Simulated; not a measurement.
# MgZnAg2, PBE: a self-consistent calculation at fixed positions

Program: an electronic-structure code (development build), plane waves with its own PAW datasets. The cell is strained, with displaced atoms. It was generated, and needn't be a real material.

## Input

Lengths are in Å, energies in eV and positions fractional. Keys for the starting density, mixing and convergence are left out.

```yaml
crystal:
  lattice:
    - [0.133875, 3.182387, 3.242314]
    - [3.26336, 0.08038, 3.295809]
    - [3.213525, 3.186048, 0.130215]
  atoms:
    - { symbol: Mg, position: [0.01869, 0.018468, 0.99905] }
    - { symbol: Zn, position: [0.578925, 0.440447, 0.494141] }
    - { symbol: Ag, position: [0.187852, 0.242752, 0.301823] }
    - { symbol: Ag, position: [0.754557, 0.784856, 0.78064] }
kpoints:
  mp_grid: { grid: [5, 5, 5], shift: [0.5, 0.0, 0.0] }
magnetization:
  spin_polarized: false
scf:
  occupations: { method: cold, width: 0.1402 }
  lower_state_search: "off"
hamiltonian:
  pseudopotentials: { kind: paw }
  xc: pbe
basis:
  ecutwfc: 420
```

## Result

- Free energy: -20423.3139 eV per cell, -5105.8285 eV per atom (its zero depends on the PAW datasets)
- Energy extrapolated to zero smearing: -20423.3131 eV per cell
- Valence electrons: 60
- k-points at the start of the run: 63
- Spin: not polarised

Electrons near each atom are the smooth valence density's integral over a sphere (radii in Å: Mg 1.40, Zn 1.40, Ag 1.40). The spheres may overlap, only waves up to 11 Å⁻¹ are summed, and the values aren't ionic charges.

| Atom | Electrons |
|---|---|
| Mg 1 | 9.20 |
| Zn 2 | 11.65 |
| Ag 3 | 18.35 |
| Ag 4 | 18.28 |

Long-wave Fourier components of the smooth valence density, as its integral over the cell times exp(-iG·r), in electrons:

| h k l | d, Å | Re | Im |
|---|---|---|---|
| 1 1 1 | 3.795 | -9.60 | 0.33 |
| 0 1 0 | 3.669 | 2.77 | -4.63 |
| 0 0 1 | 3.596 | -3.40 | 0.20 |
| 1 0 0 | 3.589 | 5.30 | 4.57 |
| 1 1 0 | 3.199 | -8.97 | -5.13 |
| 0 1 1 | 3.167 | -9.41 | 11.6 |
| 1 0 1 | 3.143 | -10.8 | -2.66 |
| 1 2 1 | 2.318 | 30.4 | -4.61 |
| 2 1 1 | 2.268 | 28.8 | -5.64 |
| 1 1 2 | 2.260 | 30.2 | -9.47 |
| 0 1 -1 | 2.216 | 30.8 | 4.72 |
| 1 -1 0 | 2.203 | 28.5 | -0.27 |
| 1 0 -1 | 2.189 | 28.1 | 3.44 |
| 2 2 1 | 1.973 | 8.41 | -1.90 |

This state isn't known to be the ground state.
